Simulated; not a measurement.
# Bi2Cm2, a composed functional: a self-consistent calculation at fixed positions

Program: an electronic-structure code (development build), plane waves with its own PAW datasets. The cell is strained, with displaced atoms. It was generated, and needn't be a real material.

## Input

Lengths are in Å, energies in eV and positions fractional. Keys for the starting density, mixing and convergence are left out.

```yaml
crystal:
  lattice:
    - [-3.168205, 0.003944, 3.187042]
    - [3.160921, -0.010354, 3.179759]
    - [-0.014298, 6.388859, -0.00641]
  atoms:
    - { symbol: Bi, position: [0.026355, 0.01672, 0.02713] }
    - { symbol: Bi, position: [0.490687, 0.49365, 0.501088] }
    - { symbol: Cm, position: [0.000919, 0.984904, 0.512499] }
    - { symbol: Cm, position: [0.498316, 0.458928, 0.991495] }
kpoints:
  mp_grid: { grid: [4, 4, 3], shift: [0.5, 0.5, 0.0] }
magnetization:
  spin_polarized: false
scf:
  occupations: { method: fermi_dirac }
  lower_state_search: standard
hamiltonian:
  pseudopotentials: { kind: paw }
  xc: { exchange: r2scan, correlation: pbe }
basis:
  ecutwfc: 500
```

## Result

- Free energy: -57205.4584 eV per cell, -14301.3646 eV per atom (its zero depends on the PAW datasets)
- Energy extrapolated to zero smearing: -57205.3593 eV per cell
- Valence electrons: 66
- k-points at the start of the run: 24
- Spin: not polarised

Electrons near each atom are the smooth valence density's integral over a sphere (radii in Å: Bi 1.40, Cm 1.40). The spheres may overlap, only waves up to 11 Å⁻¹ are summed, and the values aren't ionic charges.

| Atom | Electrons |
|---|---|
| Bi 1 | 13.10 |
| Bi 2 | 13.09 |
| Cm 3 | 15.42 |
| Cm 4 | 15.44 |

Long-wave Fourier components of the smooth valence density, as its integral over the cell times exp(-iG·r), in electrons:

| h k l | d, Å | Re | Im |
|---|---|---|---|
| 0 0 1 | 6.389 | -0.16 | -0.09 |
| 1 0 0 | 4.494 | -0.13 | -2.71 |
| 0 1 0 | 4.483 | 0.32 | -3.73 |
| 1 0 1 | 3.679 | -4.14 | -2.47 |
| 0 1 -1 | 3.678 | -3.29 | -3.25 |
| 1 0 -1 | 3.672 | -3.65 | 0.33 |
| 0 1 1 | 3.662 | -3.46 | -6.02 |
| 0 0 2 | 3.194 | 36.7 | -3.46 |
| 1 1 0 | 3.183 | 36.5 | 2.17 |
| 1 -1 0 | 3.164 | 36.6 | -3.84 |
| 1 1 -1 | 2.852 | -0.10 | -1.11 |
| 1 1 1 | 2.847 | -1.16 | -1.07 |
| 1 -1 1 | 2.841 | -0.22 | -1.91 |
| 1 -1 -1 | 2.831 | -0.44 | -1.87 |

This state isn't known to be the ground state.
